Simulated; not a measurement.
# Hg2, r2SCAN: a self-consistent calculation at fixed positions

Program: an electronic-structure code (development build), plane waves with its own PAW datasets. The cell is strained, with displaced atoms. It was generated, and needn't be a real material.

## Input

Lengths are in Å, energies in eV and positions fractional. Keys for the starting density, mixing and convergence are left out.

```yaml
crystal:
  lattice:
    - [5.010713, -2.83056, -0.005679]
    - [1.001452, 2.82842, 9.1e-05]
    - [0.999659, 0.70806, 2.737048]
  atoms:
    - { symbol: Hg, position: [0.99999, 0.00404, 0.005202] }
    - { symbol: Hg, position: [0.507359, 0.496858, 0.98878] }
kpoints:
  mp_grid: { grid: [4, 7, 7], shift: [0.5, 0.0, 0.5] }
magnetization:
  spin_polarized: false
scf:
  occupations: { method: fermi_dirac }
  lower_state_search: "off"
hamiltonian:
  pseudopotentials: { kind: paw }
  xc: r2scan
basis:
  ecutwfc: 500
```

## Result

- Free energy: -27655.5661 eV per cell, -13827.7830 eV per atom (its zero depends on the PAW datasets)
- Energy extrapolated to zero smearing: -27655.5571 eV per cell
- Valence electrons: 40
- k-points at the start of the run: 98
- Spin: not polarised

Electrons near each atom are the smooth valence density's integral over a sphere (radii in Å: Hg 1.40). The spheres may overlap, only waves up to 11 Å⁻¹ are summed, and the values aren't ionic charges.

| Atom | Electrons |
|---|---|
| Hg 1 | 18.60 |
| Hg 2 | 18.60 |

Long-wave Fourier components of the smooth valence density, as its integral over the cell times exp(-iG·r), in electrons:

| h k l | d, Å | Re | Im |
|---|---|---|---|
| 1 0 0 | 5.490 | 0.02 | 0.79 |
| 2 0 0 | 2.745 | 23.1 | -1.07 |
| 0 1 0 | 2.739 | 0.00 | -0.52 |
| 1 -1 0 | 2.738 | 23.0 | -0.47 |
| 0 0 1 | 2.738 | 23.0 | 0.43 |
| 1 0 1 | 2.737 | 0.00 | -0.66 |
| 0 1 1 | 2.450 | 0.02 | -1.52 |
| 1 1 0 | 2.239 | 18.3 | -0.47 |
| 1 0 -1 | 2.238 | 0.06 | 1.37 |
| 1 1 1 | 2.237 | 18.3 | -0.13 |
| 2 -1 0 | 2.237 | 0.05 | 1.26 |
| 1 -1 -1 | 2.237 | 18.2 | -0.71 |
| 2 0 1 | 2.236 | 18.3 | -0.50 |
| 3 0 0 | 1.830 | 0.06 | 0.93 |

This state isn't known to be the ground state.
